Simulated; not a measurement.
# BGeSc3, PBE: a self-consistent calculation at fixed positions

Program: an electronic-structure code (development build), plane waves with its own PAW datasets. The cell is a known structure type with other elements put in, then strained and with its atoms displaced. It was generated, and needn't be a real material.

## Input

Lengths are in Å, energies in eV and positions fractional. Keys for the starting density, mixing and convergence are left out.

```yaml
crystal:
  lattice:
    - [4.240477, -0.033268, -0.000607]
    - [-0.033268, 4.443486, 0.140975]
    - [-0.000607, 0.140975, 4.294937]
  atoms:
    - { symbol: B, position: [0.49563, 0.493062, 0.494405] }
    - { symbol: Ge, position: [0.000367, 0.990462, 0.003093] }
    - { symbol: Sc, position: [0.994903, 0.497799, 0.495367] }
    - { symbol: Sc, position: [0.497416, 0.005735, 0.507345] }
    - { symbol: Sc, position: [0.488965, 0.503741, 0.993612] }
kpoints:
  mp_grid: { grid: [4, 4, 4], shift: [0.0, 0.5, 0.0] }
magnetization:
  spin_polarized: false
scf:
  occupations: { method: gaussian, width: 0.018 }
  lower_state_search: "off"
hamiltonian:
  pseudopotentials: { kind: paw }
  xc: pbe
basis:
  ecutwfc: 420
```

## Result

- Free energy: -10859.9485 eV per cell, -2171.9897 eV per atom (its zero depends on the PAW datasets)
- Energy extrapolated to zero smearing: -10859.9480 eV per cell
- Valence electrons: 50
- k-points at the start of the run: 32
- Spin: not polarised

Electrons near each atom are the smooth valence density's integral over a sphere (radii in Å: B 1.15, Ge 1.40, Sc 1.40). The spheres may overlap, only waves up to 11 Å⁻¹ are summed, and the values aren't ionic charges.

| Atom | Electrons |
|---|---|
| B 1 | 3.33 |
| Ge 2 | 13.02 |
| Sc 3 | 9.99 |
| Sc 4 | 9.87 |
| Sc 5 | 9.96 |

Long-wave Fourier components of the smooth valence density, as its integral over the cell times exp(-iG·r), in electrons:

| h k l | d, Å | Re | Im |
|---|---|---|---|
| 0 1 0 | 4.436 | 0.97 | 0.37 |
| 0 0 1 | 4.288 | 1.04 | 0.16 |
| 1 0 0 | 4.240 | 1.06 | -0.53 |
| 0 1 1 | 3.188 | 5.23 | 1.28 |
| 1 -1 0 | 3.089 | 5.08 | -0.52 |
| 1 1 0 | 3.042 | 5.05 | 0.82 |
| 1 0 1 | 3.016 | 5.07 | -1.38 |
| 1 0 -1 | 3.014 | 5.01 | 0.35 |
| 0 1 -1 | 2.988 | 4.99 | 1.04 |
| 1 -1 -1 | 2.561 | 24.0 | 0.45 |
| 1 1 1 | 2.535 | 23.8 | 0.72 |
| 1 -1 1 | 2.455 | 23.1 | 0.28 |
| 1 1 -1 | 2.430 | 23.0 | 0.86 |
| 0 2 0 | 2.218 | 22.6 | 0.63 |

This state isn't known to be the ground state.
